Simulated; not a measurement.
# Pb4YV2, r2SCAN: a self-consistent calculation at fixed positions

Program: an electronic-structure code (development build), plane waves with its own PAW datasets. The cell is a known structure type with other elements put in, then strained and with its atoms displaced. It was generated, and needn't be a real material.

## Input

Lengths are in Å, energies in eV and positions fractional. Keys for the starting density, mixing and convergence are left out.

```yaml
crystal:
  lattice:
    - [-0.097229, -0.041507, 5.856214]
    - [3.647472, -3.721631, 2.893074]
    - [3.799859, 3.776789, -3.01533]
  atoms:
    - { symbol: Pb, position: [0.285685, 0.98672, 0.602505] }
    - { symbol: Pb, position: [0.307903, 0.376776, 0.009974] }
    - { symbol: Pb, position: [0.681441, 0.010251, 0.369365] }
    - { symbol: Pb, position: [0.719331, 0.612237, 0.01003] }
    - { symbol: "Y", position: [0.99235, 0.999342, 0.008548] }
    - { symbol: V, position: [0.764371, 0.497891, 0.489592] }
    - { symbol: V, position: [0.256199, 0.494299, 0.486342] }
kpoints:
  mp_grid: { grid: [4, 4, 4], shift: [0.0, 0.5, 0.0] }
magnetization:
  spin_polarized: false
scf:
  occupations: { method: methfessel_paxton, width: 0.1654 }
  lower_state_search: "off"
hamiltonian:
  pseudopotentials: { kind: paw }
  xc: r2scan
basis:
  ecutwfc: 500
```

## Result

- Free energy: -57374.0271 eV per cell, -8196.2896 eV per atom (its zero depends on the PAW datasets)
- Energy extrapolated to zero smearing: -57374.0246 eV per cell
- Valence electrons: 93
- k-points at the start of the run: 32
- Spin: not polarised

Electrons near each atom are the smooth valence density's integral over a sphere (radii in Å: Pb 1.40, Y 1.40, V 1.40). The spheres may overlap, only waves up to 11 Å⁻¹ are summed, and the values aren't ionic charges.

| Atom | Electrons |
|---|---|
| Pb 1 | 12.22 |
| Pb 2 | 12.26 |
| Pb 3 | 12.28 |
| Pb 4 | 12.24 |
| Y 5 | 8.79 |
| V 6 | 11.82 |
| V 7 | 11.84 |

Long-wave Fourier components of the smooth valence density, as its integral over the cell times exp(-iG·r), in electrons:

| h k l | d, Å | Re | Im |
|---|---|---|---|
| 0 0 1 | 5.306 | -8.10 | -5.00 |
| 0 1 0 | 5.230 | -8.12 | -0.86 |
| 1 0 -1 | 4.676 | -6.76 | 0.86 |
| 1 1 -1 | 4.635 | -10.8 | 0.41 |
| 1 0 0 | 4.574 | -4.25 | 0.13 |
| 1 1 0 | 4.529 | -7.64 | 0.31 |
| 0 1 -1 | 3.728 | -0.53 | -0.93 |
| 0 1 1 | 3.722 | -2.43 | 0.57 |
| 1 0 -2 | 2.953 | 14.3 | -0.33 |
| 1 1 -2 | 2.944 | 11.9 | -0.47 |
| 2 1 -1 | 2.927 | 17.8 | 4.50 |
| 1 -1 -1 | 2.911 | 12.6 | -0.24 |
| 1 -1 0 | 2.887 | 11.2 | -1.75 |
| 1 2 -1 | 2.881 | 10.1 | 0.97 |

This state isn't known to be the ground state.
